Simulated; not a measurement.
# CaTiO3, a composed functional: a self-consistent calculation at fixed positions

Program: an electronic-structure code (development build), plane waves with its own PAW datasets. The cell is strained, with displaced atoms. It was generated, and needn't be a real material.

## Input

Lengths are in Å, energies in eV and positions fractional. Keys for the starting density, mixing and convergence are left out.

```yaml
crystal:
  lattice:
    - [3.779057, -0.00956, 0.047543]
    - [-0.00956, 3.914881, 0.057855]
    - [0.047543, 0.057855, 4.001535]
  atoms:
    - { symbol: Ca, position: [0.983317, 0.976236, 0.011055], spin: 0.0 }
    - { symbol: Ti, position: [0.511765, 0.505561, 0.490062], spin: 1.0 }
    - { symbol: O, position: [0.989893, 0.498807, 0.495882], spin: 0.0 }
    - { symbol: O, position: [0.481437, 0.005349, 0.492789], spin: 0.0 }
    - { symbol: O, position: [0.506394, 0.49827, 0.992772], spin: 0.0 }
kpoints:
  mp_grid: { grid: [3, 3, 3], shift: [0, 0, 0] }
magnetization:
  spin_polarized: true
scf:
  occupations: { method: gaussian, width: 0.0639 }
hamiltonian:
  pseudopotentials: { kind: paw }
  xc: { preset: r2scan0, exx: 0.11 }
basis:
  ecutwfc: 500
```

## Result

The hybrid ran on the mesh above. Its free energy and density were then corrected to a 5×5×5 mesh, by adding the change that an r2SCAN run showed between the two meshes.

- Free energy: -6039.4696 eV per cell, -1207.8939 eV per atom (its zero depends on the PAW datasets)
- Valence electrons: 40
- k-points at the start of the run: 14
- Spin: collinear, with every site's spin moment under 0.01 μB

Electrons near each atom are the smooth valence density's integral over a sphere (radii in Å: Ca 1.40, Ti 1.40, O 0.95). The spheres may overlap, only waves up to 11 Å⁻¹ are summed, and the values aren't ionic charges.

| Atom | Electrons |
|---|---|
| Ca 1 | 8.30 |
| Ti 2 | 12.08 |
| O 3 | 5.82 |
| O 4 | 5.77 |
| O 5 | 5.75 |

Long-wave Fourier components of the smooth valence density, as the integral over the cell of the density times exp(-iG·r), in electrons:

| h k l | d, Å | Re | Im |
|---|---|---|---|
| 0 0 1 | 3.999 | -6.97 | -1.16 |
| 0 1 0 | 3.914 | -7.00 | 1.04 |
| 1 0 0 | 3.778 | -6.83 | 1.26 |
| 0 1 1 | 2.839 | 7.67 | 0.46 |
| 1 0 1 | 2.781 | 7.51 | 0.38 |
| 0 1 -1 | 2.757 | 7.35 | 0.89 |
| 1 -1 0 | 2.726 | 7.45 | -1.60 |
| 1 0 -1 | 2.713 | 7.24 | 0.49 |
| 1 1 0 | 2.711 | 7.18 | -0.22 |
| 1 1 1 | 2.284 | 9.46 | 1.93 |
| 1 -1 -1 | 2.255 | 9.41 | 0.81 |
| 1 -1 1 | 2.249 | 9.29 | 0.37 |
| 1 1 -1 | 2.205 | 9.00 | 2.25 |
| 0 0 2 | 2.000 | 17.4 | 0.81 |

This state isn't known to be the ground state. A hybrid can settle in a wrong state on a partly filled d or f shell, so these values are doubtful.
